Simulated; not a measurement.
# CB3TbNi2La, a composed functional +U: a self-consistent calculation at fixed positions

Program: an electronic-structure code (development build), plane waves with its own PAW datasets. The cell is a stack of two films. It was generated, and needn't be a real material.

## Input

Lengths are in Å, energies in eV and positions fractional. Keys for the starting density, mixing and convergence are left out.

```yaml
crystal:
  lattice:
    - [3.481505, -0.00049, -0.065444]
    - [-0.00049, 3.503954, -0.015097]
    - [-0.176368, -0.040686, 9.45267]
  atoms:
    - { symbol: C, position: [0.826395, 0.992797, 0.360724], spin: 0.0 }
    - { symbol: B, position: [0.84374, 0.05246, 0.189917], spin: 0.0 }
    - { symbol: B, position: [0.815699, 0.972721, 0.54664], spin: 0.0 }
    - { symbol: Tb, position: [0.27323, 0.477746, 0.352989], spin: 6.0 }
    - { symbol: Ni, position: [0.362547, 0.014816, 0.054592], spin: 2.0 }
    - { symbol: Ni, position: [0.805225, 0.525358, 0.066342], spin: 2.0 }
    - { symbol: B, position: [0.689816, 0.734866, 0.919795], spin: 0.0 }
    - { symbol: La, position: [0.185752, 0.212977, 0.74607], spin: 0.0 }
kpoints:
  mp_grid: { grid: [5, 5, 2], shift: [0.0, 0.0, 0.5] }
magnetization:
  spin_polarized: true
scf:
  occupations: { method: cold, width: 0.2202 }
hamiltonian:
  pseudopotentials: { kind: paw }
  xc:
    exchange: { pbe: { weight: 1.0, kappa: 1.181, mu: 0.165 } }
    correlation: pbe
  hubbard:
    projectors: all-electron-ortho-atomic
    sites:
      - { species: Ni, l: d, u_eff: 3.66 }
      - { species: Tb, l: f, u_eff: 7.32 }
basis:
  ecutwfc: 420
```

## Result

- Free energy: -28423.9975 eV per cell, -3552.9997 eV per atom (its zero depends on the PAW datasets)
- Energy extrapolated to zero smearing: -28424.0036 eV per cell
- Valence electrons: 79
- k-points at the start of the run: 25
- Spin: collinear
- Total spin moment of the cell: about 6.0 μB

Electrons near each atom are the smooth valence density's integral over a sphere (radii in Å: C 1.06, B 1.15, Tb 1.40, Ni 1.38, La 1.40). The spheres may overlap, only waves up to 11 Å⁻¹ are summed, and the values aren't ionic charges. The spin moments are the program's own, from other spheres that don't overlap.

| Atom | Electrons | Spin moment, μB |
|---|---|---|
| C 1 | 3.95 | -0.02 |
| B 2 | 3.06 | 0.00 |
| B 3 | 2.61 | 0.00 |
| Tb 4 | 16.86 | 5.92 |
| Ni 5 | 18.03 | 0.00 |
| Ni 6 | 18.50 | 0.00 |
| B 7 | 3.29 | 0.00 |
| La 8 | 8.33 | 0.00 |

Long-wave Fourier components of the smooth valence density, as its integral over the cell times exp(-iG·r), in electrons:

| h k l | d, Å | Re | Im |
|---|---|---|---|
| 0 0 1 | 9.447 | 19.8 | -20.7 |
| 0 0 2 | 4.724 | 12.8 | -5.53 |
| 0 1 0 | 3.504 | -5.55 | -4.19 |
| 1 0 0 | 3.480 | -2.16 | -7.70 |
| 1 0 -1 | 3.306 | -3.00 | 5.77 |
| 0 1 -1 | 3.295 | 2.64 | -5.96 |
| 0 1 1 | 3.276 | 7.35 | 11.6 |
| 1 0 1 | 3.226 | -6.79 | 10.8 |
| 0 0 3 | 3.149 | 23.2 | -31.8 |
| 1 0 -2 | 2.853 | -16.8 | 6.91 |
| 0 1 -2 | 2.826 | 2.37 | 14.0 |
| 0 1 2 | 2.803 | 3.97 | -3.12 |
| 1 0 2 | 2.753 | 6.32 | 7.39 |
| 1 -1 0 | 2.470 | -1.45 | -8.87 |

This state isn't known to be the ground state. An open f shell has many self-consistent states, and a run often ends in a higher one.
